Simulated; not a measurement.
# Cs2Gd2Zn2Se6, r2SCAN: a self-consistent calculation at fixed positions

Program: an electronic-structure code (development build), plane waves with its own PAW datasets. The cell is a slab in vacuum. It was generated, and needn't be a real material.

## Input

Lengths are in Å, energies in eV and positions fractional. Keys for the starting density, mixing and convergence are left out.

```yaml
crystal:
  lattice:
    - [8.322269, 0.0, 0.0]
    - [1.335545, -4.036464, 0.0]
    - [0.0, 0.0, 25.8061391]
  atoms:
    - { symbol: Cs, position: [0.570794, 0.643986, 0.66676972] }
    - { symbol: Cs, position: [0.500609, 0.235343, 0.45664133] }
    - { symbol: Gd, position: [0.024946, 0.962615, 0.35516157], spin: 7.0 }
    - { symbol: Gd, position: [0.035279, 0.962256, 0.5658751], spin: 7.0 }
    - { symbol: Zn, position: [0.133576, 0.369224, 0.66737338] }
    - { symbol: Zn, position: [0.966125, 0.547566, 0.45430485] }
    - { symbol: Se, position: [0.227514, 0.387934, 0.32937899] }
    - { symbol: Se, position: [0.79563, 0.566127, 0.53793395] }
    - { symbol: Se, position: [0.757818, 0.593587, 0.37252375] }
    - { symbol: Se, position: [0.280778, 0.310982, 0.58026629] }
    - { symbol: Se, position: [0.936542, 0.991086, 0.67062101] }
    - { symbol: Se, position: [0.135686, 0.908615, 0.45841941] }
kpoints:
  mp_grid: { grid: [3, 5, 1], shift: [0.5, 0.5, 0.0] }
magnetization:
  spin_polarized: true
scf:
  occupations: { method: gaussian, width: 0.1275 }
hamiltonian:
  pseudopotentials: { kind: paw }
  xc: r2scan
efield:
  axis: 3
  dipole_correction: true
basis:
  ecutwfc: 500
```

## Result

- Free energy: -69599.8464 eV per cell, -5799.9872 eV per atom (its zero depends on the PAW datasets)
- Energy extrapolated to zero smearing: -69599.8237 eV per cell
- Valence electrons: 174
- k-points at the start of the run: 8
- Spin: collinear
- Total spin moment of the cell: about 14.0 μB

Electrons near each atom are the smooth valence density's integral over a sphere (radii in Å: Cs 1.40, Gd 1.40, Zn 1.40, Se 1.40). The spheres may overlap, only waves up to 11 Å⁻¹ are summed, and the values aren't ionic charges. The spin moments are the program's own, from other spheres that don't overlap.

| Atom | Electrons | Spin moment, μB |
|---|---|---|
| Cs 1 | 6.68 | 0.01 |
| Cs 2 | 6.70 | 0.00 |
| Gd 3 | 15.68 | 6.93 |
| Gd 4 | 15.62 | 6.98 |
| Zn 5 | 11.03 | 0.07 |
| Zn 6 | 11.20 | 0.00 |
| Se 7 | 15.07 | -0.16 |
| Se 8 | 15.10 | -0.02 |
| Se 9 | 14.97 | -0.12 |
| Se 10 | 15.08 | 0.00 |
| Se 11 | 15.06 | 0.01 |
| Se 12 | 15.20 | -0.02 |

Long-wave Fourier components of the smooth valence density, as its integral over the cell times exp(-iG·r), in electrons:

| h k l | d, Å | Re | Im |
|---|---|---|---|
| 0 0 1 | 25.806 | -129 | 1.18 |
| 0 0 2 | 12.903 | 32.6 | 0.41 |
| 0 0 3 | 8.602 | 34.6 | -1.06 |
| 1 0 0 | 7.901 | 64.2 | -14.6 |
| 1 0 1 | 7.555 | -49.2 | 9.21 |
| 1 0 -1 | 7.555 | -45.0 | 8.13 |
| 1 0 2 | 6.738 | 7.27 | 4.01 |
| 1 0 -2 | 6.738 | 14.7 | 1.30 |
| 0 0 4 | 6.452 | -33.2 | -4.93 |
| 1 0 3 | 5.819 | 26.3 | -11.5 |
| 1 0 -3 | 5.819 | 1.47 | -4.13 |
| 0 0 5 | 5.161 | -6.86 | 15.1 |
| 1 0 4 | 4.997 | -22.1 | 5.67 |
| 1 0 -4 | 4.997 | -0.86 | 1.55 |

This state isn't known to be the ground state.
